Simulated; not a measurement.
# La2InMgO6, r2SCAN: a self-consistent calculation at fixed positions

Program: an electronic-structure code (development build), plane waves with its own PAW datasets. The cell is a known structure type with other elements put in, at an estimated volume. It was generated, and needn't be a real material.

## Input

Lengths are in Å, energies in eV and positions fractional. Keys for the starting density, mixing and convergence are left out.

```yaml
crystal:
  lattice:
    - [2.789573, 1.610559, 4.496887]
    - [-2.789573, 1.610559, 4.496887]
    - [0.0, -3.221118, 4.496887]
  atoms:
    - { symbol: La, position: [0.752, 0.752, 0.752] }
    - { symbol: In, position: [0.503, 0.503, 0.503] }
    - { symbol: Mg, position: [0.0, 0.0, 0.0] }
    - { symbol: O, position: [0.69, 0.255, 0.789] }
    - { symbol: O, position: [0.789, 0.69, 0.255] }
    - { symbol: O, position: [0.255, 0.789, 0.69] }
    - { symbol: O, position: [0.208, 0.324, 0.735] }
    - { symbol: O, position: [0.735, 0.208, 0.324] }
    - { symbol: O, position: [0.324, 0.735, 0.208] }
    - { symbol: La, position: [0.248, 0.248, 0.248] }
kpoints:
  mp_grid: { grid: [4, 4, 4], shift: [0.0, 0.0, 0.0] }
magnetization:
  spin_polarized: false
scf:
  occupations: { method: fermi_dirac }
  lower_state_search: "off"
hamiltonian:
  pseudopotentials: { kind: paw }
  xc: r2scan
basis:
  ecutwfc: 500
```

## Result

- Free energy: -23487.9128 eV per cell, -2348.7913 eV per atom (its zero depends on the PAW datasets)
- Energy extrapolated to zero smearing: -23487.8351 eV per cell
- Valence electrons: 81
- k-points at the start of the run: 14
- Spin: not polarised

Electrons near each atom are the smooth valence density's integral over a sphere (radii in Å: La 1.40, In 1.40, Mg 1.40, O 0.95). The spheres may overlap, only waves up to 11 Å⁻¹ are summed, and the values aren't ionic charges.

| Atom | Electrons |
|---|---|
| La 1 | 8.13 |
| In 2 | 13.58 |
| Mg 3 | 9.70 |
| O 4 | 5.81 |
| O 5 | 5.81 |
| O 6 | 5.81 |
| O 7 | 5.80 |
| O 8 | 5.80 |
| O 9 | 5.80 |
| La 10 | 8.10 |

Long-wave Fourier components of the smooth valence density, as its integral over the cell times exp(-iG·r), in electrons:

| h k l | d, Å | Re | Im |
|---|---|---|---|
| 1 0 0 | 4.549 | -3.74 | 0.40 |
| 0 0 1 | 4.549 | -3.74 | 0.40 |
| 0 1 0 | 4.549 | -3.74 | 0.40 |
| 1 1 1 | 4.497 | -5.36 | 0.55 |
| 1 0 1 | 3.928 | 14.8 | 0.30 |
| 1 1 0 | 3.928 | 14.8 | 0.30 |
| 0 1 1 | 3.928 | 14.8 | 0.30 |
| 0 1 -1 | 2.790 | 11.5 | 0.75 |
| 1 0 -1 | 2.790 | 11.5 | -0.75 |
| 1 -1 0 | 2.790 | 11.5 | 0.75 |
| 2 1 1 | 2.766 | 13.4 | 0.01 |
| 1 1 2 | 2.766 | 13.4 | 0.01 |
| 1 2 1 | 2.766 | 13.4 | 0.01 |
| 1 1 -1 | 2.378 | 1.39 | -0.53 |

This state isn't known to be the ground state.
